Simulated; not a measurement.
# K4Ag2As, PBE: a self-consistent calculation at fixed positions

Program: an electronic-structure code (development build), plane waves with its own PAW datasets. The cell is a crystal's, with a point defect. It was generated, and needn't be a real material.

## Input

Lengths are in Å, energies in eV and positions fractional. Keys for the starting density, mixing and convergence are left out.

```yaml
crystal:
  lattice:
    - [5.365825, 4.133618, -0.072261]
    - [5.173988, -3.890916, -0.017048]
    - [0.053657, 0.041968, -6.068515]
  atoms:
    - { symbol: K, position: [0.681847, 0.968744, 0.750584] }
    - { symbol: K, position: [0.310074, 0.030966, 0.250524] }
    - { symbol: K, position: [0.960672, 0.686074, 0.253809] }
    - { symbol: K, position: [0.029007, 0.313289, 0.741826] }
    - { symbol: Ag, position: [0.496255, 0.499916, 0.005222] }
    - { symbol: Ag, position: [0.502053, 0.501396, 0.509113] }
    - { symbol: As, position: [0.752244, 0.245043, 0.244684] }
kpoints:
  mp_grid: { grid: [3, 3, 3], shift: [0.0, 0.5, 0.5] }
magnetization:
  spin_polarized: false
scf:
  occupations: { method: fermi_dirac }
  lower_state_search: "off"
hamiltonian:
  pseudopotentials: { kind: paw }
  xc: pbe
basis:
  ecutwfc: 420
```

## Result

- Free energy: -26188.9010 eV per cell, -3741.2716 eV per atom (its zero depends on the PAW datasets)
- Energy extrapolated to zero smearing: -26188.8406 eV per cell
- Valence electrons: 89
- k-points at the start of the run: 14
- Spin: not polarised

Electrons near each atom are the smooth valence density's integral over a sphere (radii in Å: K 1.40, Ag 1.40, As 1.40). The spheres may overlap, only waves up to 11 Å⁻¹ are summed, and the values aren't ionic charges.

| Atom | Electrons |
|---|---|
| K 1 | 7.83 |
| K 2 | 7.83 |
| K 3 | 7.83 |
| K 4 | 7.83 |
| Ag 5 | 17.98 |
| Ag 6 | 17.97 |
| As 7 | 13.98 |

Long-wave Fourier components of the smooth valence density, as its integral over the cell times exp(-iG·r), in electrons:

| h k l | d, Å | Re | Im |
|---|---|---|---|
| 1 0 0 | 6.528 | -25.6 | 13.9 |
| 0 1 0 | 6.240 | -25.1 | -13.5 |
| 0 0 1 | 6.067 | -0.08 | -13.1 |
| 1 1 0 | 5.265 | 30.2 | -0.22 |
| 1 0 1 | 4.492 | 2.72 | -1.01 |
| 1 0 -1 | 4.398 | -3.69 | 0.81 |
| 0 1 -1 | 4.351 | 3.17 | 0.47 |
| 0 1 1 | 4.349 | -2.80 | -1.24 |
| 1 1 1 | 4.010 | 0.78 | -10.4 |
| 1 -1 0 | 4.009 | 13.0 | 0.90 |
| 1 1 -1 | 3.944 | 0.56 | 12.1 |
| 1 -1 1 | 3.365 | -21.4 | 10.8 |
| 1 -1 -1 | 3.325 | 20.7 | -10.1 |
| 2 1 0 | 3.272 | -40.4 | 9.44 |

This state isn't known to be the ground state.
